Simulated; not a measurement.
# Sn2PrRu2, PBE: a self-consistent calculation at fixed positions

Program: an electronic-structure code (development build), plane waves with its own PAW datasets. The cell is a known structure type with other elements put in, then strained and with its atoms displaced. It was generated, and needn't be a real material.

## Input

Lengths are in Å, energies in eV and positions fractional. Keys for the starting density, mixing and convergence are left out.

```yaml
crystal:
  lattice:
    - [-0.162002, 4.464012, -0.071438]
    - [4.468865, -0.162002, 0.100337]
    - [2.038686, 2.232702, -5.087977]
  atoms:
    - { symbol: Sn, position: [0.334694, 0.353265, 0.243339] }
    - { symbol: Sn, position: [0.527638, 0.547005, 0.805049] }
    - { symbol: Pr, position: [0.005114, 0.00582, 0.986763] }
    - { symbol: Ru, position: [0.761491, 0.259177, 0.527468] }
    - { symbol: Ru, position: [0.22477, 0.786772, 0.496614] }
kpoints:
  mp_grid: { grid: [5, 4, 4], shift: [0.0, 0.0, 0.0] }
magnetization:
  spin_polarized: false
scf:
  occupations: { method: methfessel_paxton, width: 0.0205 }
  lower_state_search: "off"
hamiltonian:
  pseudopotentials: { kind: paw }
  xc: pbe
basis:
  ecutwfc: 420
```

## Result

- Free energy: -30737.0418 eV per cell, -6147.4084 eV per atom (its zero depends on the PAW datasets)
- Energy extrapolated to zero smearing: -30737.0418 eV per cell
- Valence electrons: 73
- k-points at the start of the run: 42
- Spin: not polarised

Electrons near each atom are the smooth valence density's integral over a sphere (radii in Å: Sn 1.40, Pr 1.40, Ru 1.40). The spheres may overlap, only waves up to 11 Å⁻¹ are summed, and the values aren't ionic charges.

| Atom | Electrons |
|---|---|
| Sn 1 | 13.03 |
| Sn 2 | 12.95 |
| Pr 3 | 10.44 |
| Ru 4 | 15.28 |
| Ru 5 | 15.16 |

Long-wave Fourier components of the smooth valence density, as its integral over the cell times exp(-iG·r), in electrons:

| h k l | d, Å | Re | Im |
|---|---|---|---|
| 0 0 1 | 5.097 | -12.9 | 2.14 |
| 0 1 0 | 4.150 | -5.84 | -5.82 |
| 1 0 1 | 4.126 | -11.2 | -3.52 |
| 1 0 0 | 4.038 | -4.44 | -7.12 |
| 0 1 1 | 4.020 | -6.22 | -2.03 |
| 1 -1 0 | 3.269 | 3.56 | -1.72 |
| 1 1 1 | 3.044 | -0.01 | 12.7 |
| 1 -1 1 | 2.821 | 25.3 | 2.31 |
| 0 1 -1 | 2.760 | 6.96 | 2.35 |
| 1 0 2 | 2.741 | 18.2 | 1.10 |
| 1 -1 -1 | 2.687 | 24.0 | 4.91 |
| 1 0 -1 | 2.664 | 9.05 | 2.60 |
| 0 1 2 | 2.648 | 10.6 | 1.22 |
| 1 1 0 | 2.624 | 24.8 | 1.34 |

This state isn't known to be the ground state.
